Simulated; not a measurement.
# Cs4Si2As4, PBE: a self-consistent calculation at fixed positions

Program: an electronic-structure code (development build), plane waves with its own PAW datasets. The cell is a slab in vacuum. It was generated, and needn't be a real material.

## Input

Lengths are in Å, energies in eV and positions fractional. Keys for the starting density, mixing and convergence are left out.

```yaml
crystal:
  lattice:
    - [8.367008, 0.0, 0.0]
    - [-0.793001, -12.419643, 0.0]
    - [0.0, 0.0, 18.45062393]
  atoms:
    - { symbol: Cs, position: [0.176726, 0.531191, 0.50231109] }
    - { symbol: Cs, position: [0.134801, 0.89687, 0.49436746] }
    - { symbol: Cs, position: [0.88327, 0.244799, 0.53931097] }
    - { symbol: Cs, position: [0.410218, 0.146805, 0.46300616] }
    - { symbol: Si, position: [0.568354, 0.594169, 0.46068903] }
    - { symbol: Si, position: [0.707344, 0.804341, 0.53567239] }
    - { symbol: As, position: [0.809014, 0.665745, 0.46348444] }
    - { symbol: As, position: [0.465703, 0.715494, 0.52714171] }
    - { symbol: As, position: [0.563883, 0.429537, 0.48751505] }
    - { symbol: As, position: [0.753691, 0.992885, 0.51106624] }
kpoints:
  mp_grid: { grid: [2, 2, 1], shift: [0.0, 0.0, 0.0] }
magnetization:
  spin_polarized: false
scf:
  occupations: { method: fermi_dirac }
  lower_state_search: "off"
hamiltonian:
  pseudopotentials: { kind: paw }
  xc: pbe
efield:
  axis: 3
  dipole_correction: true
  amplitude: 0.133
basis:
  ecutwfc: 420
```

## Result

- Free energy: -43377.8545 eV per cell, -4337.7855 eV per atom (its zero depends on the PAW datasets)
- Energy extrapolated to zero smearing: -43377.7355 eV per cell
- Valence electrons: 104
- k-points at the start of the run: 4
- Spin: not polarised

Electrons near each atom are the smooth valence density's integral over a sphere (radii in Å: Cs 1.40, Si 1.40, As 1.40). The spheres may overlap, only waves up to 11 Å⁻¹ are summed, and the values aren't ionic charges.

| Atom | Electrons |
|---|---|
| Cs 1 | 6.70 |
| Cs 2 | 6.68 |
| Cs 3 | 6.69 |
| Cs 4 | 6.68 |
| Si 5 | 4.02 |
| Si 6 | 3.36 |
| As 7 | 14.24 |
| As 8 | 14.36 |
| As 9 | 14.13 |
| As 10 | 13.95 |

Long-wave Fourier components of the smooth valence density, as its integral over the cell times exp(-iG·r), in electrons:

| h k l | d, Å | Re | Im |
|---|---|---|---|
| 0 0 1 | 18.451 | -100 | -1.22 |
| 0 1 0 | 12.420 | -7.39 | 19.1 |
| 0 1 1 | 10.303 | 7.38 | -15.6 |
| 0 1 -1 | 10.303 | 6.90 | -21.4 |
| 0 0 2 | 9.225 | 90.5 | 2.19 |
| 1 0 0 | 8.350 | -18.3 | 23.9 |
| 1 0 1 | 7.607 | 18.3 | -22.5 |
| 1 0 -1 | 7.607 | 17.3 | -23.7 |
| 0 1 2 | 7.406 | -6.78 | 11.5 |
| 0 1 -2 | 7.406 | -6.06 | 22.4 |
| 1 -1 0 | 7.143 | 15.9 | 5.91 |
| 1 1 0 | 6.734 | 7.73 | 0.41 |
| 1 -1 1 | 6.662 | -25.4 | -9.68 |
| 1 -1 -1 | 6.662 | -5.32 | -2.05 |

This state isn't known to be the ground state.
